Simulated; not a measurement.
# AuSn2, r2SCAN: a self-consistent calculation at fixed positions

Program: an electronic-structure code (development build), plane waves with its own PAW datasets. The cell is a crystal's, with a point defect. It was generated, and needn't be a real material.

## Input

Lengths are in Å, energies in eV and positions fractional. Keys for the starting density, mixing and convergence are left out.

```yaml
crystal:
  lattice:
    - [2.122422, 3.772805, 0.051682]
    - [-2.108566, 3.764806, 0.024308]
    - [0.034977, 0.056056, 5.499341]
  atoms:
    - { symbol: Au, position: [0.953721, 0.989222, 0.978682] }
    - { symbol: Sn, position: [0.306418, 0.369254, 0.223119] }
    - { symbol: Sn, position: [0.633515, 0.658118, 0.735983] }
kpoints:
  mp_grid: { grid: [5, 5, 4], shift: [0.0, 0.5, 0.0] }
magnetization:
  spin_polarized: false
scf:
  occupations: { method: gaussian, width: 0.1346 }
  lower_state_search: "off"
hamiltonian:
  pseudopotentials: { kind: paw }
  xc: r2scan
basis:
  ecutwfc: 500
```

## Result

- Free energy: -25240.5506 eV per cell, -8413.5169 eV per atom (its zero depends on the PAW datasets)
- Energy extrapolated to zero smearing: -25240.5428 eV per cell
- Valence electrons: 47
- k-points at the start of the run: 51
- Spin: not polarised

Electrons near each atom are the smooth valence density's integral over a sphere (radii in Å: Au 1.40, Sn 1.40). The spheres may overlap, only waves up to 11 Å⁻¹ are summed, and the values aren't ionic charges.

| Atom | Electrons |
|---|---|
| Au 1 | 17.98 |
| Sn 2 | 12.12 |
| Sn 3 | 12.09 |

Long-wave Fourier components of the smooth valence density, as its integral over the cell times exp(-iG·r), in electrons:

| h k l | d, Å | Re | Im |
|---|---|---|---|
| 0 0 1 | 5.498 | 17.0 | 2.29 |
| 1 1 0 | 3.768 | 6.15 | 4.17 |
| 1 0 0 | 3.695 | 3.50 | 2.09 |
| 0 1 0 | 3.684 | 2.07 | 1.92 |
| 1 1 1 | 3.138 | 25.8 | 9.32 |
| 1 0 1 | 3.097 | -2.89 | 0.41 |
| 1 1 -1 | 3.079 | -4.02 | 3.08 |
| 0 1 -1 | 3.062 | 24.1 | -3.43 |
| 0 1 1 | 3.058 | -1.69 | 1.82 |
| 1 0 -1 | 3.037 | 25.3 | 2.68 |
| 0 0 2 | 2.749 | -4.05 | -0.94 |
| 1 1 2 | 2.243 | 11.7 | 6.73 |
| 1 0 2 | 2.228 | 11.9 | 6.72 |
| 0 1 -2 | 2.204 | 15.5 | -4.31 |

This state isn't known to be the ground state.
